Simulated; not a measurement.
# NF3, a composed functional: a self-consistent calculation at fixed positions

Program: an electronic-structure code (development build), plane waves with its own PAW datasets. The system is an isolated atom, molecule or cluster in a periodic box.

## Input

Lengths are in Å, energies in eV and positions fractional. Keys for the starting density, mixing and convergence are left out.

```yaml
crystal:
  lattice:
    - [11.828693, 0.0, 0.0]
    - [0.0, 12.506703, 0.0]
    - [0.0, 0.0, 12.656041]
  atoms:
    - { symbol: "N", position: [0.470620839, 0.499123702, 0.514417294] }
    - { symbol: F, position: [0.518763476, 0.569724689, 0.574801815] }
    - { symbol: F, position: [0.454938297, 0.54483685, 0.425198185] }
    - { symbol: F, position: [0.545061703, 0.430275311, 0.497461167] }
kpoints:
  mp_grid: { grid: [1, 1, 1], shift: [0, 0, 0] }
magnetization:
  spin_polarized: false
scf:
  occupations: { method: fermi_dirac }
hamiltonian:
  pseudopotentials: { kind: paw }
  xc: { exchange: pbe, correlation: pbe, exx: { coeff: 0.073 } }
basis:
  ecutwfc: 420
```

## Result

- Free energy: -2801.6174 eV per cell, -700.4043 eV per atom (its zero depends on the PAW datasets)
- Valence electrons: 26
- k-points at the start of the run: 1
- Spin: not polarised

Electrons near each atom are the smooth valence density's integral over a sphere (radii in Å: N 1.02, F 0.96). The spheres may overlap, only waves up to 11 Å⁻¹ are summed, and the values aren't ionic charges.

| Atom | Electrons |
|---|---|
| N 1 | 6.71 |
| F 2 | 6.93 |
| F 3 | 6.96 |
| F 4 | 7.01 |

Long-wave Fourier components of the smooth valence density, as its integral over the cell times exp(-iG·r), in electrons:

| h k l | d, Å | Re | Im |
|---|---|---|---|
| 0 0 1 | 12.656 | -24.0 | 0.34 |
| 0 1 0 | 12.507 | -23.9 | 1.89 |
| 1 0 0 | 11.829 | -24.7 | -0.10 |
| 0 1 1 | 8.896 | 21.6 | -1.52 |
| 0 1 -1 | 8.896 | 22.5 | -1.17 |
| 1 0 1 | 8.642 | 21.7 | -0.46 |
| 1 0 -1 | 8.642 | 23.9 | 0.39 |
| 1 1 0 | 8.594 | 23.7 | -1.61 |
| 1 -1 0 | 8.594 | 21.8 | 2.15 |
| 1 1 1 | 7.110 | -20.4 | 1.07 |
| 1 1 -1 | 7.110 | -23.4 | 1.36 |
| 1 -1 1 | 7.110 | -19.5 | -0.83 |
| 1 -1 -1 | 7.110 | -20.6 | -2.14 |
| 0 0 2 | 6.328 | 18.6 | -0.63 |

This state isn't known to be the ground state.
